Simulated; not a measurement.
# BiRb2NaF6, r2SCAN: a self-consistent calculation at fixed positions

Program: an electronic-structure code (development build), plane waves with its own PAW datasets. The cell is strained, with displaced atoms. It was generated, and needn't be a real material.

## Input

Lengths are in Å, energies in eV and positions fractional. Keys for the starting density, mixing and convergence are left out.

```yaml
crystal:
  lattice:
    - [0.011123, 4.452508, 4.412324]
    - [4.500429, -0.032404, 4.455851]
    - [4.483698, 4.479303, -0.015672]
  atoms:
    - { symbol: Bi, position: [0.98696, 0.000512, 0.026202] }
    - { symbol: Rb, position: [0.250844, 0.242589, 0.258185] }
    - { symbol: Rb, position: [0.74301, 0.76831, 0.744826] }
    - { symbol: Na, position: [0.476485, 0.489905, 0.521752] }
    - { symbol: F, position: [0.762351, 0.235424, 0.257603] }
    - { symbol: F, position: [0.254736, 0.737682, 0.240349] }
    - { symbol: F, position: [0.262627, 0.734144, 0.773877] }
    - { symbol: F, position: [0.767522, 0.221028, 0.764646] }
    - { symbol: F, position: [0.244796, 0.263259, 0.757698] }
    - { symbol: F, position: [0.765056, 0.764958, 0.214104] }
kpoints:
  mp_grid: { grid: [4, 4, 4], shift: [0.5, 0.0, 0.0] }
magnetization:
  spin_polarized: false
scf:
  occupations: { method: cold, width: 0.0139 }
  lower_state_search: "off"
hamiltonian:
  pseudopotentials: { kind: paw }
  xc: r2scan
basis:
  ecutwfc: 500
```

## Result

- Free energy: -25324.5380 eV per cell, -2532.4538 eV per atom (its zero depends on the PAW datasets)
- Energy extrapolated to zero smearing: -25324.5380 eV per cell
- Valence electrons: 84
- k-points at the start of the run: 32
- Spin: not polarised

Electrons near each atom are the smooth valence density's integral over a sphere (radii in Å: Bi 1.40, Rb 1.40, Na 1.40, F 0.96). The spheres may overlap, only waves up to 11 Å⁻¹ are summed, and the values aren't ionic charges.

| Atom | Electrons |
|---|---|
| Bi 1 | 12.88 |
| Rb 2 | 7.45 |
| Rb 3 | 7.45 |
| Na 4 | 8.52 |
| F 5 | 6.76 |
| F 6 | 6.74 |
| F 7 | 6.72 |
| F 8 | 6.74 |
| F 9 | 6.74 |
| F 10 | 6.76 |

Long-wave Fourier components of the smooth valence density, as its integral over the cell times exp(-iG·r), in electrons:

| h k l | d, Å | Re | Im |
|---|---|---|---|
| 0 1 0 | 5.197 | 5.35 | -0.50 |
| 0 0 1 | 5.171 | 6.43 | -0.57 |
| 1 1 1 | 5.147 | 3.91 | -1.56 |
| 1 0 0 | 5.130 | 4.61 | -0.44 |
| 0 1 1 | 4.486 | 18.6 | -0.28 |
| 1 0 1 | 4.482 | 18.8 | -1.36 |
| 1 1 0 | 4.442 | 18.9 | 5.09 |
| 0 1 -1 | 3.176 | 12.6 | 5.02 |
| 1 -1 0 | 3.173 | 12.9 | 6.67 |
| 1 1 2 | 3.169 | 12.4 | -0.41 |
| 1 2 1 | 3.166 | 12.4 | 2.85 |
| 1 0 -1 | 3.147 | 12.3 | 4.62 |
| 2 1 1 | 3.134 | 12.2 | 0.56 |
| 1 -1 1 | 2.713 | -1.87 | 0.40 |

This state isn't known to be the ground state.
